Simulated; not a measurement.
# Hg2Pb4, r2SCAN: a self-consistent calculation at fixed positions

Program: an electronic-structure code (development build), plane waves with its own PAW datasets. The cell is a known structure type with other elements put in, then strained and with its atoms displaced. It was generated, and needn't be a real material.

## Input

Lengths are in Å, energies in eV and positions fractional. Keys for the starting density, mixing and convergence are left out.

```yaml
crystal:
  lattice:
    - [-0.053576, -0.061793, 5.917108]
    - [3.64455, -3.809414, 2.963876]
    - [3.740654, 3.851942, -3.033266]
  atoms:
    - { symbol: Hg, position: [0.250495, 0.98415, 0.012082] }
    - { symbol: Hg, position: [0.726946, 0.040677, 0.985692] }
    - { symbol: Pb, position: [0.649918, 0.504424, 0.808805] }
    - { symbol: Pb, position: [0.185991, 0.172607, 0.574598] }
    - { symbol: Pb, position: [0.383273, 0.516608, 0.184807] }
    - { symbol: Pb, position: [0.84051, 0.851939, 0.544351] }
kpoints:
  mp_grid: { grid: [4, 4, 4], shift: [0.0, 0.0, 0.0] }
magnetization:
  spin_polarized: false
scf:
  occupations: { method: tetrahedron }
  lower_state_search: "off"
hamiltonian:
  pseudopotentials: { kind: paw }
  xc: r2scan
basis:
  ecutwfc: 500
```

## Result

- Free energy: -75337.9406 eV per cell, -12556.3234 eV per atom (its zero depends on the PAW datasets)
- Valence electrons: 96
- k-points at the start of the run: 36
- Spin: not polarised

Electrons near each atom are the smooth valence density's integral over a sphere (radii in Å: Hg 1.40, Pb 1.40). The spheres may overlap, only waves up to 11 Å⁻¹ are summed, and the values aren't ionic charges.

| Atom | Electrons |
|---|---|
| Hg 1 | 18.71 |
| Hg 2 | 18.73 |
| Pb 3 | 11.98 |
| Pb 4 | 12.02 |
| Pb 5 | 12.00 |
| Pb 6 | 12.01 |

Long-wave Fourier components of the smooth valence density, as its integral over the cell times exp(-iG·r), in electrons:

| h k l | d, Å | Re | Im |
|---|---|---|---|
| 0 0 1 | 5.325 | 21.7 | 8.47 |
| 0 1 0 | 5.266 | 22.9 | -2.05 |
| 1 1 -1 | 4.715 | 6.33 | 3.34 |
| 1 0 -1 | 4.658 | -1.72 | -4.39 |
| 1 0 0 | 4.621 | -6.54 | 0.46 |
| 1 1 0 | 4.576 | 7.35 | -0.82 |
| 0 1 -1 | 3.799 | 10.0 | -5.03 |
| 0 1 1 | 3.692 | 15.3 | 1.78 |
| 1 1 -2 | 2.978 | -11.9 | 0.28 |
| 2 1 -1 | 2.958 | 3.35 | -3.55 |
| 1 0 -2 | 2.938 | 23.9 | 3.65 |
| 1 2 -1 | 2.936 | 28.2 | -0.19 |
| 1 -1 0 | 2.911 | 17.7 | -1.33 |
| 1 0 1 | 2.910 | -22.3 | 3.28 |

This state isn't known to be the ground state.
